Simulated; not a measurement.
# SmPd2Ga2, r2SCAN: a self-consistent calculation at fixed positions

Program: an electronic-structure code (development build), plane waves with its own PAW datasets. The cell is a known structure type with other elements put in, then strained and with its atoms displaced. It was generated, and needn't be a real material.

## Input

Lengths are in Å, energies in eV and positions fractional. Keys for the starting density, mixing and convergence are left out.

```yaml
crystal:
  lattice:
    - [-0.01151, 4.082532, -0.026419]
    - [4.138029, -0.01151, 0.009042]
    - [2.052095, 2.068132, -4.995738]
  atoms:
    - { symbol: Sm, position: [0.007269, 0.008853, 0.99907] }
    - { symbol: Pd, position: [0.735724, 0.247077, 0.502342] }
    - { symbol: Pd, position: [0.264662, 0.743833, 0.501379] }
    - { symbol: Ga, position: [0.382202, 0.371695, 0.240449] }
    - { symbol: Ga, position: [0.614382, 0.61622, 0.768609] }
kpoints:
  mp_grid: { grid: [5, 5, 4], shift: [0.5, 0.5, 0.5] }
magnetization:
  spin_polarized: false
scf:
  occupations: { method: fermi_dirac }
  lower_state_search: standard
hamiltonian:
  pseudopotentials: { kind: paw }
  xc: r2scan
basis:
  ecutwfc: 500
```

## Result

- Free energy: -29808.6915 eV per cell, -5961.7383 eV per atom (its zero depends on the PAW datasets)
- Energy extrapolated to zero smearing: -29808.5815 eV per cell
- Valence electrons: 78
- k-points at the start of the run: 50
- Spin: not polarised

Electrons near each atom are the smooth valence density's integral over a sphere (radii in Å: Sm 1.40, Pd 1.40, Ga 1.40). The spheres may overlap, only waves up to 11 Å⁻¹ are summed, and the values aren't ionic charges.

| Atom | Electrons |
|---|---|
| Sm 1 | 13.75 |
| Pd 2 | 17.63 |
| Pd 3 | 17.63 |
| Ga 4 | 12.61 |
| Ga 5 | 12.59 |

Long-wave Fourier components of the smooth valence density, as its integral over the cell times exp(-iG·r), in electrons:

| h k l | d, Å | Re | Im |
|---|---|---|---|
| 0 0 1 | 4.987 | -16.2 | 0.37 |
| 0 1 0 | 3.828 | -4.43 | -1.16 |
| 0 1 1 | 3.816 | -4.55 | -0.68 |
| 1 0 1 | 3.795 | -1.98 | -0.19 |
| 1 0 0 | 3.761 | -7.19 | -0.64 |
| 1 -1 0 | 2.914 | 3.61 | 0.27 |
| 1 1 1 | 2.898 | 3.53 | -0.78 |
| 0 1 -1 | 2.597 | 18.0 | 0.24 |
| 1 0 2 | 2.594 | 15.9 | -0.69 |
| 0 1 2 | 2.586 | 16.8 | -0.51 |
| 1 0 -1 | 2.562 | 19.0 | 0.03 |
| 1 -1 1 | 2.530 | 27.8 | -0.76 |
| 1 1 2 | 2.512 | 28.5 | -0.57 |
| 1 -1 -1 | 2.503 | 28.7 | -0.32 |

This state isn't known to be the ground state.
